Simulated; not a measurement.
# F6CoSnB, a composed functional: a self-consistent calculation at fixed positions

Program: an electronic-structure code (development build), plane waves with its own PAW datasets. The cell is a crystal's, with a point defect. It was generated, and needn't be a real material.

## Input

Lengths are in Å, energies in eV and positions fractional. Keys for the starting density, mixing and convergence are left out.

```yaml
crystal:
  lattice:
    - [5.178635, -0.069561, -0.031867]
    - [-2.649559, 4.408114, 0.038382]
    - [0.011759, -2.89245, 4.602935]
  atoms:
    - { symbol: F, position: [0.422444, 0.232836, 0.25209] }
    - { symbol: F, position: [0.017485, 0.443261, 0.249989] }
    - { symbol: F, position: [0.804262, 0.829334, 0.244008] }
    - { symbol: F, position: [0.579586, 0.781841, 0.768942] }
    - { symbol: F, position: [0.97639, 0.557146, 0.748772] }
    - { symbol: F, position: [0.18159, 0.163849, 0.748692] }
    - { symbol: Co, position: [0.499531, 0.00085, 0.502356] }
    - { symbol: Sn, position: [6.0e-05, 0.989323, 0.993602] }
    - { symbol: B, position: [0.782517, 0.695776, 0.45927] }
kpoints:
  mp_grid: { grid: [4, 5, 4], shift: [0.5, 0.5, 0.5] }
magnetization:
  spin_polarized: false
scf:
  occupations: { method: cold, width: 0.2141 }
  lower_state_search: "off"
hamiltonian:
  pseudopotentials: { kind: paw }
  xc: { exchange: { rpw86: 0.29, b88: 0.71 }, correlation: lda }
basis:
  ecutwfc: 420
```

## Result

- Free energy: -16354.9875 eV per cell, -1817.2208 eV per atom (its zero depends on the PAW datasets)
- Energy extrapolated to zero smearing: -16354.9655 eV per cell
- Valence electrons: 76
- k-points at the start of the run: 40
- Spin: not polarised

Electrons near each atom are the smooth valence density's integral over a sphere (radii in Å: F 0.96, Co 1.39, Sn 1.40, B 1.15). The spheres may overlap, only waves up to 11 Å⁻¹ are summed, and the values aren't ionic charges.

| Atom | Electrons |
|---|---|
| F 1 | 6.78 |
| F 2 | 6.73 |
| F 3 | 6.85 |
| F 4 | 6.77 |
| F 5 | 6.76 |
| F 6 | 6.79 |
| Co 7 | 15.98 |
| Sn 8 | 13.17 |
| B 9 | 2.67 |

Long-wave Fourier components of the smooth valence density, as its integral over the cell times exp(-iG·r), in electrons:

| h k l | d, Å | Re | Im |
|---|---|---|---|
| 0 0 1 | 4.617 | -5.31 | 0.38 |
| 1 -1 0 | 4.307 | 2.56 | -1.46 |
| 1 0 0 | 4.189 | 2.16 | 2.14 |
| 0 1 -1 | 4.157 | 2.01 | -1.42 |
| 1 -1 1 | 3.752 | 18.0 | 0.83 |
| 1 0 -1 | 3.724 | 18.1 | -1.54 |
| 0 1 0 | 3.714 | 19.0 | 2.11 |
| 1 -1 -1 | 2.767 | 22.6 | 1.04 |
| 1 0 1 | 2.715 | 22.2 | 0.18 |
| 0 1 -2 | 2.702 | 23.1 | 1.19 |
| 2 -1 0 | 2.588 | 6.31 | -0.24 |
| 1 -2 1 | 2.570 | 6.34 | -0.38 |
| 1 1 -1 | 2.511 | 5.73 | -0.12 |
| 0 1 1 | 2.351 | -8.50 | 1.58 |

This state isn't known to be the ground state.
